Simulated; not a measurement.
# AgY, HSE06 with spin-orbit coupling: a self-consistent calculation at fixed positions

Program: an electronic-structure code (development build), plane waves with its own PAW datasets. The cell matches entry 1509564 of the Crystallography Open Database, at 0.998 times its volume per atom.

## Input

Lengths are in Å, energies in eV and positions fractional. Keys for the starting density, mixing and convergence are left out.

```yaml
crystal:
  lattice:
    - [3.607874, 0.0, 0.0]
    - [0.0, 3.607874, 0.0]
    - [0.0, 0.0, 3.607874]
  atoms:
    - { symbol: Ag, position: [0.0, 0.0, 0.0] }
    - { symbol: "Y", position: [0.5, 0.5, 0.5] }
kpoints:
  mp_grid: { grid: [3, 3, 3], shift: [0, 0, 0] }
magnetization:
  noncollinear: true
  spin_orbit: true
scf:
  occupations: { method: fermi_dirac }
hamiltonian:
  pseudopotentials: { kind: paw_fr }
  xc: hse06
basis:
  ecutwfc: 420
```

## Result

The hybrid ran on the mesh above. Its free energy and density were then corrected to a 5×5×5 mesh, by adding the change that a PBE run showed between the two meshes.

- Free energy: -11443.6454 eV per cell, -5721.8227 eV per atom (its zero depends on the PAW datasets)
- Valence electrons: 30
- k-points at the start of the run: 4
- Spin: spinor wavefunctions, with every site's spin moment under 0.01 μB

Electrons near each atom are the smooth valence density's integral over a sphere (radii in Å: Ag 1.40, Y 1.40). The spheres may overlap, only waves up to 11 Å⁻¹ are summed, and the values aren't ionic charges.

| Atom | Electrons |
|---|---|
| Ag 1 | 18.18 |
| Y 2 | 8.79 |

Long-wave Fourier components of the smooth valence density, as its integral over the cell times exp(-iG·r), in electrons:

| h k l | d, Å | Re | Im |
|---|---|---|---|
| 0 0 1 | 3.608 | 7.99 | 0.00 |
| 0 1 0 | 3.608 | 7.99 | 0.00 |
| 1 0 0 | 3.608 | 7.99 | 0.00 |
| 0 1 1 | 2.551 | 15.2 | 0.00 |
| 0 1 -1 | 2.551 | 15.2 | 0.00 |
| 1 0 1 | 2.551 | 15.2 | 0.00 |
| 1 0 -1 | 2.551 | 15.2 | 0.00 |
| 1 1 0 | 2.551 | 15.2 | 0.00 |
| 1 -1 0 | 2.551 | 15.2 | 0.00 |
| 1 1 1 | 2.083 | 5.56 | 0.00 |
| 1 1 -1 | 2.083 | 5.56 | 0.00 |
| 1 -1 1 | 2.083 | 5.56 | 0.00 |
| 1 -1 -1 | 2.083 | 5.56 | 0.00 |
| 0 0 2 | 1.804 | 9.36 | 0.00 |

This state isn't known to be the ground state.
